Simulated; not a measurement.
# Se4Al2Sn, Hartree-Fock: a self-consistent calculation at fixed positions

Program: an electronic-structure code (development build), plane waves with its own PAW datasets. The cell is a known structure type with other elements put in, then strained and with its atoms displaced. It was generated, and needn't be a real material.

## Input

Lengths are in Å, energies in eV and positions fractional. Keys for the starting density, mixing and convergence are left out.

```yaml
crystal:
  lattice:
    - [-0.002232, 5.744991, -0.000917]
    - [5.743858, -0.002232, -0.001651]
    - [2.872347, 2.872231, -5.335196]
  atoms:
    - { symbol: Se, position: [0.351068, 0.3485, 0.80608] }
    - { symbol: Se, position: [0.636959, 0.125537, 0.252305] }
    - { symbol: Se, position: [0.908239, 0.880745, 0.675125] }
    - { symbol: Se, position: [0.14677, 0.585957, 0.264659] }
    - { symbol: Al, position: [0.735417, 0.255795, 0.519041] }
    - { symbol: Al, position: [0.449888, 0.476687, 0.017649] }
    - { symbol: Sn, position: [0.057192, 0.027417, 0.009178] }
kpoints:
  mp_grid: { grid: [2, 2, 2], shift: [0, 0, 0] }
magnetization:
  spin_polarized: false
scf:
  occupations: { method: fermi_dirac }
hamiltonian:
  pseudopotentials: { kind: paw }
  xc: hf
basis:
  ecutwfc: 420
```

## Result

The hybrid ran on the mesh above. Its free energy and density were then corrected to a 4×4×4 mesh, by adding the change that a PBE run showed between the two meshes.

- Free energy: -28733.8062 eV per cell, -4104.8295 eV per atom (its zero depends on the PAW datasets)
- Valence electrons: 84
- k-points at the start of the run: 8
- Spin: not polarised

Electrons near each atom are the smooth valence density's integral over a sphere (radii in Å: Se 1.40, Al 1.40, Sn 1.40). The spheres may overlap, only waves up to 11 Å⁻¹ are summed, and the values aren't ionic charges.

| Atom | Electrons |
|---|---|
| Se 1 | 16.00 |
| Se 2 | 15.24 |
| Se 3 | 15.12 |
| Se 4 | 15.42 |
| Al 5 | 2.10 |
| Al 6 | 2.57 |
| Sn 7 | 12.93 |

Long-wave Fourier components of the smooth valence density, as its integral over the cell times exp(-iG·r), in electrons:

| h k l | d, Å | Re | Im |
|---|---|---|---|
| 0 0 1 | 5.334 | 8.30 | -2.91 |
| 1 0 1 | 5.059 | 3.11 | -9.10 |
| 0 1 1 | 5.059 | 2.35 | -6.01 |
| 1 0 0 | 5.058 | 11.8 | -6.88 |
| 0 1 0 | 5.056 | 9.58 | -7.89 |
| 1 -1 0 | 4.064 | 10.7 | 1.61 |
| 1 1 1 | 4.060 | 8.54 | -8.40 |
| 1 -1 -1 | 3.233 | 2.71 | -43.8 |
| 1 -1 1 | 3.232 | 16.6 | 41.3 |
| 1 1 2 | 3.232 | 8.92 | -47.0 |
| 1 1 0 | 3.230 | 7.40 | 41.1 |
| 0 1 2 | 3.024 | 20.3 | -9.98 |
| 1 0 2 | 3.024 | 19.3 | -10.6 |
| 1 0 -1 | 3.023 | -1.90 | -10.7 |

This state isn't known to be the ground state.
